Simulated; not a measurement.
# Rh4O8Mg2Cl, PBE: a self-consistent calculation at fixed positions

Program: an electronic-structure code (development build), plane waves with its own PAW datasets. The cell is a crystal's, with a point defect. It was generated, and needn't be a real material.

## Input

Lengths are in Å, energies in eV and positions fractional. Keys for the starting density, mixing and convergence are left out.

```yaml
crystal:
  lattice:
    - [0.101297, 4.48801, 4.355133]
    - [4.597921, 0.034459, 4.421972]
    - [4.504828, 4.461756, 0.127551]
  atoms:
    - { symbol: Rh, position: [0.628908, 0.610774, 0.640136] }
    - { symbol: Rh, position: [0.124695, 0.633153, 0.610087] }
    - { symbol: Rh, position: [0.631649, 0.629627, 0.123151] }
    - { symbol: Rh, position: [0.650289, 0.104976, 0.626649] }
    - { symbol: O, position: [0.3788, 0.37336, 0.375456] }
    - { symbol: O, position: [0.398055, 0.8548, 0.876352] }
    - { symbol: O, position: [0.390202, 0.373273, 0.848757] }
    - { symbol: O, position: [0.863282, 0.393936, 0.859654] }
    - { symbol: O, position: [0.859488, 0.372429, 0.382961] }
    - { symbol: O, position: [0.858073, 0.866982, 0.891744] }
    - { symbol: O, position: [0.386218, 0.862603, 0.37842] }
    - { symbol: O, position: [0.857013, 0.86953, 0.392702] }
    - { symbol: Mg, position: [0.009838, 0.999145, 0.993811] }
    - { symbol: Mg, position: [0.254338, 0.260795, 0.234632] }
    - { symbol: Cl, position: [0.035819, 0.30469, 0.000277] }
kpoints:
  mp_grid: { grid: [4, 4, 4], shift: [0.5, 0.5, 0.0] }
magnetization:
  spin_polarized: false
scf:
  occupations: { method: fermi_dirac }
  lower_state_search: "off"
hamiltonian:
  pseudopotentials: { kind: paw }
  xc: pbe
basis:
  ecutwfc: 420
```

## Result

- Free energy: -35063.9073 eV per cell, -2337.5938 eV per atom (its zero depends on the PAW datasets)
- Energy extrapolated to zero smearing: -35063.8054 eV per cell
- Valence electrons: 143
- k-points at the start of the run: 32
- Spin: not polarised

Electrons near each atom are the smooth valence density's integral over a sphere (radii in Å: Rh 1.40, O 0.95, Mg 1.40, Cl 1.28). The spheres may overlap, only waves up to 11 Å⁻¹ are summed, and the values aren't ionic charges.

| Atom | Electrons |
|---|---|
| Rh 1 | 16.30 |
| Rh 2 | 16.29 |
| Rh 3 | 16.35 |
| Rh 4 | 16.18 |
| O 5 | 5.57 |
| O 6 | 5.62 |
| O 7 | 5.66 |
| O 8 | 6.11 |
| O 9 | 5.63 |
| O 10 | 5.63 |
| O 11 | 5.55 |
| O 12 | 5.62 |
| Mg 13 | 10.00 |
| Mg 14 | 9.80 |
| Cl 15 | 7.84 |

Long-wave Fourier components of the smooth valence density, as its integral over the cell times exp(-iG·r), in electrons:

| h k l | d, Å | Re | Im |
|---|---|---|---|
| 1 1 1 | 5.212 | -15.4 | -16.6 |
| 0 1 0 | 5.158 | -14.2 | 9.21 |
| 1 0 0 | 5.055 | -6.99 | 14.6 |
| 0 0 1 | 5.013 | -6.40 | 13.1 |
| 0 1 1 | 4.497 | -2.01 | -4.55 |
| 1 0 1 | 4.457 | -0.27 | -1.89 |
| 1 1 0 | 4.321 | -2.35 | -3.79 |
| 1 2 1 | 3.187 | 12.3 | 0.78 |
| 1 1 2 | 3.168 | 12.3 | 0.53 |
| 1 -1 0 | 3.164 | 14.9 | 5.22 |
| 2 1 1 | 3.124 | 11.3 | -6.29 |
| 0 1 -1 | 3.082 | 13.2 | -3.13 |
| 1 0 -1 | 3.050 | 17.7 | -1.00 |
| 1 2 2 | 2.738 | 17.1 | -18.1 |

This state isn't known to be the ground state.
